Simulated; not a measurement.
# W2Se4, HSE06: a self-consistent calculation at fixed positions

Program: an electronic-structure code (development build), plane waves with its own PAW datasets. The cell is strained, with displaced atoms. It was generated, and needn't be a real material.

## Input

Lengths are in Å, energies in eV and positions fractional. Keys for the starting density, mixing and convergence are left out.

```yaml
crystal:
  lattice:
    - [1.586238, 2.756156, -0.017585]
    - [-1.622681, 2.777197, -0.026287]
    - [0.034302, -0.099856, 12.574807]
  atoms:
    - { symbol: W, position: [0.354745, 0.327786, 0.251901], spin: 1.0 }
    - { symbol: W, position: [0.662274, 0.683459, 0.747267], spin: -1.0 }
    - { symbol: Se, position: [0.313826, 0.328198, 0.622871] }
    - { symbol: Se, position: [0.6494, 0.67645, 0.118721] }
    - { symbol: Se, position: [0.310029, 0.333352, 0.878995] }
    - { symbol: Se, position: [0.680964, 0.655567, 0.372883] }
kpoints:
  mp_grid: { grid: [4, 4, 1], shift: [0, 0, 0] }
magnetization:
  spin_polarized: true
scf:
  occupations: { method: gaussian, width: 0.2141 }
hamiltonian:
  pseudopotentials: { kind: paw }
  xc: hse06
total_charge: 1
basis:
  ecutwfc: 420
```

## Result

The hybrid ran on the mesh above. Its free energy and density were then corrected to a 6×6×2 mesh, by adding the change that a PBE run showed between the two meshes.

- Free energy: -42669.9588 eV per cell, -7111.6598 eV per atom (its zero depends on the PAW datasets)
- Valence electrons: 91
- k-points at the start of the run: 10
- Spin: collinear
- Total spin moment of the cell: about 0.0 μB

Electrons near each atom are the smooth valence density's integral over a sphere (radii in Å: W 1.40, Se 1.40). The spheres may overlap, only waves up to 11 Å⁻¹ are summed, and the values aren't ionic charges. The spin moments are the program's own, from other spheres that don't overlap.

| Atom | Electrons | Spin moment, μB |
|---|---|---|
| W 1 | 12.71 | -0.16 |
| W 2 | 12.68 | 0.17 |
| Se 3 | 15.38 | 0.03 |
| Se 4 | 15.21 | -0.04 |
| Se 5 | 15.24 | 0.04 |
| Se 6 | 15.45 | -0.02 |

Long-wave Fourier components of the smooth valence density, as its integral over the cell times exp(-iG·r), in electrons:

| h k l | d, Å | Re | Im |
|---|---|---|---|
| 0 0 1 | 12.573 | 0.31 | -0.13 |
| 0 0 2 | 6.287 | -21.8 | -0.10 |
| 0 0 3 | 4.191 | 2.67 | 0.38 |
| 0 0 4 | 3.143 | -29.1 | -1.66 |
| 0 1 0 | 2.792 | -26.4 | -0.03 |
| 1 1 0 | 2.766 | -29.4 | -1.29 |
| 1 0 0 | 2.760 | -25.7 | -0.99 |
| 0 1 -1 | 2.732 | -12.4 | 0.09 |
| 0 1 1 | 2.718 | 13.4 | 1.52 |
| 1 1 -1 | 2.711 | 12.5 | 2.43 |
| 1 0 -1 | 2.698 | -15.7 | -2.93 |
| 1 0 1 | 2.694 | 13.4 | 1.76 |
| 1 1 1 | 2.693 | -11.8 | -3.28 |
| 0 1 -2 | 2.563 | 3.87 | 1.02 |

This state isn't known to be the ground state.
